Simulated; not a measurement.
# Fe2O2Cl2, r2SCAN +U: a self-consistent calculation at fixed positions

Program: an electronic-structure code (development build), plane waves with its own PAW datasets. The cell matches entry 1010309 of the Crystallography Open Database, at 1.049 times its volume per atom.

## Input

Lengths are in Å, energies in eV and positions fractional. Keys for the starting density, mixing and convergence are left out.

```yaml
crystal:
  lattice:
    - [3.81046441, 0.0, 0.0]
    - [0.0, 8.07818455, 0.0]
    - [0.0, 0.0, 3.35320868]
  atoms:
    - { symbol: Fe, position: [0.0, 0.097, 0.5] }
    - { symbol: Fe, position: [0.5, 0.903, 0.0] }
    - { symbol: O, position: [0.0, 0.917, 0.0] }
    - { symbol: O, position: [0.5, 0.083, 0.5] }
    - { symbol: Cl, position: [0.0, 0.305, 0.0] }
    - { symbol: Cl, position: [0.5, 0.695, 0.5] }
kpoints:
  mp_grid: { grid: [5, 3, 5], shift: [0.5, 0.0, 0.5] }
magnetization:
  spin_polarized: true
scf:
  occupations: { method: fermi_dirac, width: 0.0126 }
hamiltonian:
  pseudopotentials: { kind: paw }
  xc: r2scan
  hubbard:
    projectors: all-electron-ortho-atomic
    sites: [{ species: Fe, l: d, u: 5.21, j: 0.42 }]
basis:
  ecutwfc: 500
```

## Result

- Free energy: -12275.0926 eV per cell, -2045.8488 eV per atom (its zero depends on the PAW datasets)
- Energy extrapolated to zero smearing: -12275.0926 eV per cell
- Valence electrons: 58
- k-points at the start of the run: 38 (the crystal's symmetry wasn't imposed)
- Spin: collinear
- Total spin moment of the cell: about 10.0 μB

Electrons near each atom are the smooth valence density's integral over a sphere (radii in Å: Fe 1.40, O 0.95, Cl 1.28). The spheres may overlap, only waves up to 11 Å⁻¹ are summed, and the values aren't ionic charges. The spin moments are the program's own, from other spheres that don't overlap.

| Atom | Electrons | Spin moment, μB |
|---|---|---|
| Fe 1 | 15.58 | 3.93 |
| Fe 2 | 15.58 | 3.93 |
| O 3 | 5.78 | 0.37 |
| O 4 | 5.78 | 0.37 |
| Cl 5 | 6.27 | 0.21 |
| Cl 6 | 6.27 | 0.21 |

Long-wave Fourier components of the smooth valence density, as its integral over the cell times exp(-iG·r), in electrons:

| h k l | d, Å | Re | Im |
|---|---|---|---|
| 0 1 0 | 8.078 | 30.1 | 0.00 |
| 0 2 0 | 4.039 | 6.45 | 0.00 |
| 1 1 0 | 3.446 | 0.00 | -16.5 |
| 1 -1 0 | 3.446 | 0.00 | 16.5 |
| 0 1 1 | 3.097 | 0.00 | 10.5 |
| 0 1 -1 | 3.097 | 0.00 | 10.5 |
| 1 2 0 | 2.772 | 0.00 | -8.75 |
| 1 -2 0 | 2.772 | 0.00 | 8.75 |
| 0 3 0 | 2.693 | -0.25 | 0.00 |
| 0 2 1 | 2.580 | 0.00 | 29.4 |
| 0 2 -1 | 2.580 | 0.00 | 29.4 |
| 1 0 1 | 2.517 | -6.83 | 0.00 |
| 1 0 -1 | 2.517 | -6.83 | 0.00 |
| 1 1 1 | 2.403 | -10.8 | 0.00 |

This state isn't known to be the ground state.
